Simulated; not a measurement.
# O21Mg6P6, a composed functional: a self-consistent calculation at fixed positions

Program: an electronic-structure code (development build), plane waves with its own PAW datasets. The cell is a slab in vacuum. It was generated, and needn't be a real material.

## Input

Lengths are in Å, energies in eV and positions fractional. Keys for the starting density, mixing and convergence are left out.

```yaml
crystal:
  lattice:
    - [5.066715, 0.0, 0.0]
    - [-1.282174, 5.057918, 0.0]
    - [0.0, 0.0, 25.216657]
  atoms:
    - { symbol: O, position: [0.193853, 0.135618, 0.147331] }
    - { symbol: O, position: [0.420423, 0.302235, 0.324432] }
    - { symbol: O, position: [0.656755, 0.453848, 0.499727] }
    - { symbol: O, position: [0.425817, 0.108148, 0.022597] }
    - { symbol: O, position: [0.649719, 0.259712, 0.197692] }
    - { symbol: O, position: [0.886213, 0.425166, 0.373987] }
    - { symbol: O, position: [0.041088, 0.702153, 0.097186] }
    - { symbol: O, position: [0.276357, 0.857642, 0.273403] }
    - { symbol: O, position: [0.513623, 0.022498, 0.448612] }
    - { symbol: O, position: [0.743104, 0.012776, 0.095442] }
    - { symbol: O, position: [0.971294, 0.166436, 0.272332] }
    - { symbol: O, position: [0.201453, 0.334016, 0.44821] }
    - { symbol: O, position: [0.108723, 0.407527, 0.023895] }
    - { symbol: O, position: [0.336925, 0.57231, 0.198221] }
    - { symbol: O, position: [0.574976, 0.730756, 0.374891] }
    - { symbol: Mg, position: [0.385145, 0.747326, 0.059467] }
    - { symbol: Mg, position: [0.62014, 0.914892, 0.234906] }
    - { symbol: Mg, position: [0.854327, 0.076753, 0.412718] }
    - { symbol: Mg, position: [0.768604, 0.356208, 0.0592] }
    - { symbol: Mg, position: [0.006821, 0.522763, 0.234641] }
    - { symbol: Mg, position: [0.235051, 0.690265, 0.412278] }
    - { symbol: P, position: [0.431724, 0.368665, 0.166306] }
    - { symbol: P, position: [0.670684, 0.530478, 0.342722] }
    - { symbol: P, position: [0.900669, 0.697065, 0.519144] }
    - { symbol: P, position: [0.946207, 0.900237, 0.129027] }
    - { symbol: P, position: [0.189361, 0.062963, 0.305631] }
    - { symbol: P, position: [0.421739, 0.23011, 0.480965] }
    - { symbol: O, position: [0.546038, 0.501635, 0.108398] }
    - { symbol: O, position: [0.777464, 0.664381, 0.284822] }
    - { symbol: O, position: [0.014201, 0.829074, 0.461855] }
    - { symbol: O, position: [0.608495, 0.604004, 0.010129] }
    - { symbol: O, position: [0.840085, 0.776537, 0.187337] }
    - { symbol: O, position: [0.071448, 0.928771, 0.362646] }
kpoints:
  mp_grid: { grid: [4, 4, 1], shift: [0.5, 0.5, 0.0] }
magnetization:
  spin_polarized: false
scf:
  occupations: { method: gaussian, width: 0.0633 }
  lower_state_search: "off"
hamiltonian:
  pseudopotentials: { kind: paw }
  xc: { exchange: { rpbe: 0.15, slater: 0.85 }, correlation: vwn5 }
basis:
  ecutwfc: 420
```

## Result

- Free energy: -27585.3677 eV per cell, -835.9202 eV per atom (its zero depends on the PAW datasets)
- Energy extrapolated to zero smearing: -27585.3363 eV per cell
- Valence electrons: 216
- k-points at the start of the run: 8
- Spin: not polarised

Electrons near each atom are the smooth valence density's integral over a sphere (radii in Å: O 0.95, Mg 1.40, P 1.39). The spheres may overlap, only waves up to 11 Å⁻¹ are summed, and the values aren't ionic charges.

| Atom | Electrons |
|---|---|
| O 1 | 6.05 |
| O 2 | 6.06 |
| O 3 | 6.04 |
| O 4 | 5.29 |
| O 5 | 5.88 |
| O 6 | 5.89 |
| O 7 | 5.98 |
| O 8 | 5.97 |
| O 9 | 5.95 |
| O 10 | 5.88 |
| O 11 | 5.86 |
| O 12 | 5.86 |
| O 13 | 5.32 |
| O 14 | 5.98 |
| O 15 | 5.98 |
| Mg 16 | 9.80 |
| Mg 17 | 9.94 |
| Mg 18 | 9.89 |
| Mg 19 | 9.98 |
| Mg 20 | 9.88 |
| Mg 21 | 9.89 |
| P 22 | 9.07 |
| P 23 | 9.16 |
| P 24 | 5.84 |
| P 25 | 9.21 |
| P 26 | 9.12 |
| P 27 | 8.25 |
| O 28 | 5.83 |
| O 29 | 5.84 |
| O 30 | 5.81 |
| O 31 | 5.30 |
| O 32 | 5.87 |
| O 33 | 5.87 |

Long-wave Fourier components of the smooth valence density, as the integral over the cell of the density times exp(-iG·r), in electrons:

| h k l | d, Å | Re | Im |
|---|---|---|---|
| 0 0 1 | 25.217 | -3.80 | -129 |
| 0 0 2 | 12.608 | 11.9 | -0.70 |
| 0 0 3 | 8.406 | -2.19 | -43.1 |
| 0 0 4 | 6.304 | 12.6 | 0.67 |
| 0 1 0 | 5.058 | -8.37 | 12.4 |
| 0 0 5 | 5.043 | 8.48 | -39.3 |
| 0 1 1 | 4.959 | -0.52 | -1.10 |
| 0 1 -1 | 4.959 | -20.7 | -1.81 |
| 1 0 0 | 4.911 | -0.25 | 10.2 |
| 1 0 1 | 4.821 | -6.62 | -1.34 |
| 1 0 -1 | 4.821 | -19.5 | 7.74 |
| 0 1 2 | 4.694 | -7.38 | 4.16 |
| 0 1 -2 | 4.694 | -6.17 | -14.5 |
| 1 0 2 | 4.576 | -1.72 | 6.35 |

This state isn't known to be the ground state.
